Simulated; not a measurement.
# LaTe, a composed functional: a self-consistent calculation at fixed positions

Program: an electronic-structure code (development build), plane waves with its own PAW datasets. The cell is a known structure type with other elements put in, then strained and with its atoms displaced. It was generated, and needn't be a real material.

## Input

Lengths are in Å, energies in eV and positions fractional. Keys for the starting density, mixing and convergence are left out.

```yaml
crystal:
  lattice:
    - [-0.029096, 3.243147, 3.125228]
    - [3.124854, 0.067399, 3.028733]
    - [3.067013, 3.088811, 0.12524]
  atoms:
    - { symbol: La, position: [0.008001, 0.996176, 0.990498] }
    - { symbol: Te, position: [0.498328, 0.498245, 0.496586] }
kpoints:
  mp_grid: { grid: [5, 5, 5], shift: [0.0, 0.0, 0.0] }
magnetization:
  spin_polarized: false
scf:
  occupations: { method: fermi_dirac }
  lower_state_search: "off"
hamiltonian:
  pseudopotentials: { kind: paw }
  xc: { exchange: { rpw86: 0.86, slater: 0.14 }, correlation: pbe }
basis:
  ecutwfc: 420
```

## Result

- Free energy: -13262.7680 eV per cell, -6631.3840 eV per atom (its zero depends on the PAW datasets)
- Energy extrapolated to zero smearing: -13262.7484 eV per cell
- Valence electrons: 27
- k-points at the start of the run: 63
- Spin: not polarised

Electrons near each atom are the smooth valence density's integral over a sphere (radii in Å: La 1.40, Te 1.40). The spheres may overlap, only waves up to 11 Å⁻¹ are summed, and the values aren't ionic charges.

| Atom | Electrons |
|---|---|
| La 1 | 8.33 |
| Te 2 | 14.39 |

Long-wave Fourier components of the smooth valence density, as its integral over the cell times exp(-iG·r), in electrons:

| h k l | d, Å | Re | Im |
|---|---|---|---|
| 1 0 0 | 3.667 | -5.64 | -0.39 |
| 1 1 1 | 3.625 | -5.62 | -0.29 |
| 0 1 0 | 3.516 | -5.61 | 0.01 |
| 0 0 1 | 3.431 | -5.59 | 0.07 |
| 1 0 1 | 3.125 | 14.0 | 0.35 |
| 0 1 1 | 3.109 | 13.9 | 0.67 |
| 1 1 0 | 3.008 | 13.4 | 0.10 |
| 2 1 1 | 2.250 | 9.04 | 0.34 |
| 1 -1 0 | 2.236 | 8.98 | -0.15 |
| 1 2 1 | 2.174 | 8.53 | 0.47 |
| 1 1 2 | 2.174 | 8.55 | 0.61 |
| 1 0 -1 | 2.150 | 8.38 | -0.27 |
| 0 1 -1 | 2.093 | 8.01 | -0.12 |
| 2 0 1 | 1.930 | -4.39 | -0.29 |

This state isn't known to be the ground state.
